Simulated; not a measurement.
# Cu2Sc2O4, PBE +U: a self-consistent calculation at fixed positions

Program: an electronic-structure code (development build), plane waves with its own PAW datasets. The cell matches entry 4000158 of the Crystallography Open Database, at 1.017 times its volume per atom.

## Input

Lengths are in Å, energies in eV and positions fractional. Keys for the starting density, mixing and convergence are left out.

```yaml
crystal:
  lattice:
    - [3.23421033, 0.0, 0.0]
    - [-1.61715545, 2.8009979, 0.0]
    - [0.0, 0.0, 11.47188343]
  atoms:
    - { symbol: Cu, position: [0.3333, 0.6667, 0.25] }
    - { symbol: Cu, position: [0.6666, 0.3333, 0.75] }
    - { symbol: Sc, position: [0.0, 0.0, 0.0] }
    - { symbol: Sc, position: [0.0, 0.0, 0.5] }
    - { symbol: O, position: [0.3333, 0.6667, 0.08943] }
    - { symbol: O, position: [0.6666, 0.3333, 0.58943] }
    - { symbol: O, position: [0.3333, 0.6667, 0.41057] }
    - { symbol: O, position: [0.6667, 0.3334, 0.91057] }
kpoints:
  mp_grid: { grid: [6, 6, 2], shift: [0.0, 0.0, 0.5] }
magnetization:
  spin_polarized: true
scf:
  occupations: { method: fermi_dirac, width: 0.0357 }
hamiltonian:
  pseudopotentials: { kind: paw }
  xc: pbe
  hubbard:
    projectors: all-electron-ortho-atomic
    sites: [{ species: Cu, l: d, u_eff: 3.76 }]
basis:
  ecutwfc: 420
```

## Result

- Free energy: -19799.7482 eV per cell, -2474.9685 eV per atom (its zero depends on the PAW datasets)
- Energy extrapolated to zero smearing: -19799.7482 eV per cell
- Valence electrons: 84
- k-points at the start of the run: 36
- Spin: collinear, with every site's spin moment under 0.01 μB

Electrons near each atom are the smooth valence density's integral over a sphere (radii in Å: Cu 1.40, Sc 1.40, O 0.95). The spheres may overlap, only waves up to 11 Å⁻¹ are summed, and the values aren't ionic charges.

| Atom | Electrons |
|---|---|
| Cu 1 | 18.97 |
| Cu 2 | 18.97 |
| Sc 3 | 9.91 |
| Sc 4 | 9.91 |
| O 5 | 5.76 |
| O 6 | 5.76 |
| O 7 | 5.76 |
| O 8 | 5.76 |

Long-wave Fourier components of the smooth valence density, as its integral over the cell times exp(-iG·r), in electrons:

| h k l | d, Å | Re | Im |
|---|---|---|---|
| 0 0 2 | 5.736 | -7.12 | 0.00 |
| 0 0 4 | 2.868 | 29.9 | 0.00 |
| 0 1 0 | 2.801 | -10.9 | 0.00 |
| 1 -1 0 | 2.801 | -10.9 | -0.01 |
| 1 0 0 | 2.801 | -10.9 | -0.01 |
| 0 1 1 | 2.721 | 31.8 | 0.00 |
| 0 1 -1 | 2.721 | -31.8 | 0.00 |
| 1 -1 1 | 2.721 | 31.8 | 0.01 |
| 1 -1 -1 | 2.721 | -31.8 | -0.01 |
| 1 0 1 | 2.721 | -31.8 | -0.01 |
| 1 0 -1 | 2.721 | 31.8 | 0.01 |
| 0 1 2 | 2.517 | 20.6 | 0.00 |
| 0 1 -2 | 2.517 | 20.6 | 0.00 |
| 1 -1 2 | 2.517 | 20.6 | 0.00 |

This state isn't known to be the ground state.
